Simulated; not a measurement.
# CdPd, PBE0: a self-consistent calculation at fixed positions

Program: an electronic-structure code (development build), plane waves with its own PAW datasets. The cell matches entry 1524979 of the Crystallography Open Database, at 1.012 times its volume per atom.

## Input

Lengths are in Å, energies in eV and positions fractional. Keys for the starting density, mixing and convergence are left out.

```yaml
crystal:
  lattice:
    - [3.040039, 0.0, 0.0]
    - [0.0, 3.040039, 0.0]
    - [0.0, 0.0, 3.645918]
  atoms:
    - { symbol: Cd, position: [0.0, 0.0, 0.0] }
    - { symbol: Pd, position: [0.5, 0.5, 0.5] }
kpoints:
  mp_grid: { grid: [4, 4, 3], shift: [0, 0, 0] }
magnetization:
  spin_polarized: false
scf:
  occupations: { method: fermi_dirac }
hamiltonian:
  pseudopotentials: { kind: paw }
  xc: pbe0
basis:
  ecutwfc: 420
```

## Result

The hybrid ran on the mesh above. Its free energy and density were then corrected to a 6×6×5 mesh, by adding the change that a PBE run showed between the two meshes.

- Free energy: -15233.2453 eV per cell, -7616.6227 eV per atom (its zero depends on the PAW datasets)
- Valence electrons: 38
- k-points at the start of the run: 12
- Spin: not polarised

Electrons near each atom are the smooth valence density's integral over a sphere (radii in Å: Cd 1.40, Pd 1.40). The spheres may overlap, only waves up to 11 Å⁻¹ are summed, and the values aren't ionic charges.

| Atom | Electrons |
|---|---|
| Cd 1 | 18.88 |
| Pd 2 | 17.33 |

Long-wave Fourier components of the smooth valence density, as its integral over the cell times exp(-iG·r), in electrons:

| h k l | d, Å | Re | Im |
|---|---|---|---|
| 0 0 1 | 3.646 | 1.70 | 0.00 |
| 0 1 0 | 3.040 | 1.76 | 0.00 |
| 1 0 0 | 3.040 | 1.76 | 0.00 |
| 0 1 1 | 2.335 | 20.1 | 0.00 |
| 0 1 -1 | 2.335 | 20.1 | 0.00 |
| 1 0 1 | 2.335 | 20.1 | 0.00 |
| 1 0 -1 | 2.335 | 20.1 | 0.00 |
| 1 1 0 | 2.150 | 18.3 | 0.00 |
| 1 -1 0 | 2.150 | 18.3 | 0.00 |
| 1 1 1 | 1.852 | 1.81 | 0.00 |
| 1 1 -1 | 1.852 | 1.81 | 0.00 |
| 1 -1 1 | 1.852 | 1.81 | 0.00 |
| 1 -1 -1 | 1.852 | 1.81 | 0.00 |
| 0 0 2 | 1.823 | 14.6 | 0.00 |

This state isn't known to be the ground state.
